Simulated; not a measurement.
# H2BiCuO8, revPBE: a self-consistent calculation at fixed positions

Program: an electronic-structure code (development build), plane waves with its own PAW datasets. The cell is a known structure type with other elements put in, then strained and with its atoms displaced. It was generated, and needn't be a real material.

## Input

Lengths are in Å, energies in eV and positions fractional. Keys for the starting density, mixing and convergence are left out.

```yaml
crystal:
  lattice:
    - [5.934487, 0.037041, -0.01814]
    - [-2.025195, 5.472985, 0.029376]
    - [-0.185108, -1.99975, 4.435175]
  atoms:
    - { symbol: H, position: [0.048685, 0.624748, 0.411075] }
    - { symbol: H, position: [0.38607, 0.582408, 0.887861] }
    - { symbol: Bi, position: [0.706541, 0.093892, 0.639784] }
    - { symbol: Cu, position: [0.214207, 0.100979, 0.148167] }
    - { symbol: O, position: [0.171112, 0.799846, 0.186308] }
    - { symbol: O, position: [0.943886, 0.845121, 0.621018] }
    - { symbol: O, position: [0.796743, 0.367288, 0.121147] }
    - { symbol: O, position: [0.204862, 0.394984, 0.106259] }
    - { symbol: O, position: [0.49804, 0.367877, 0.65472] }
    - { symbol: O, position: [0.663383, 0.816391, 0.094506] }
    - { symbol: O, position: [0.058366, 0.412323, 0.620489] }
    - { symbol: O, position: [0.3686, 0.796902, 0.686201] }
kpoints:
  mp_grid: { grid: [4, 4, 4], shift: [0.5, 0.5, 0.5] }
magnetization:
  spin_polarized: false
scf:
  occupations: { method: fermi_dirac }
  lower_state_search: "off"
hamiltonian:
  pseudopotentials: { kind: paw }
  xc: revpbe
basis:
  ecutwfc: 420
```

## Result

- Free energy: -23588.7716 eV per cell, -1965.7310 eV per atom (its zero depends on the PAW datasets)
- Energy extrapolated to zero smearing: -23588.5024 eV per cell
- Valence electrons: 84
- k-points at the start of the run: 32
- Spin: not polarised

Electrons near each atom are the smooth valence density's integral over a sphere (radii in Å: H 0.66, Bi 1.40, Cu 1.40, O 0.95). The spheres may overlap, only waves up to 11 Å⁻¹ are summed, and the values aren't ionic charges.

| Atom | Electrons |
|---|---|
| H 1 | 0.35 |
| H 2 | 0.35 |
| Bi 3 | 12.59 |
| Cu 4 | 18.84 |
| O 5 | 5.37 |
| O 6 | 5.31 |
| O 7 | 5.31 |
| O 8 | 5.33 |
| O 9 | 5.31 |
| O 10 | 5.25 |
| O 11 | 5.28 |
| O 12 | 5.31 |

Long-wave Fourier components of the smooth valence density, as its integral over the cell times exp(-iG·r), in electrons:

| h k l | d, Å | Re | Im |
|---|---|---|---|
| 1 0 0 | 5.474 | 4.73 | -10.3 |
| 0 1 0 | 5.011 | 14.1 | -9.78 |
| 1 -1 0 | 4.705 | 0.48 | -0.77 |
| 0 0 1 | 4.443 | 4.60 | -3.13 |
| 0 1 -1 | 4.306 | 4.54 | 1.69 |
| 1 0 -1 | 3.830 | 18.3 | -3.40 |
| 1 -1 1 | 3.648 | -2.19 | -16.4 |
| 1 1 -1 | 3.171 | 11.0 | -25.5 |
| 1 0 1 | 3.164 | -14.2 | -18.8 |
| 1 1 0 | 3.143 | -2.47 | -3.26 |
| 1 -1 -1 | 2.929 | 20.0 | 5.85 |
| 2 -1 0 | 2.920 | -9.62 | -15.6 |
| 0 1 1 | 2.805 | -1.26 | -7.29 |
| 1 -2 1 | 2.773 | 10.2 | -17.3 |

This state isn't known to be the ground state.
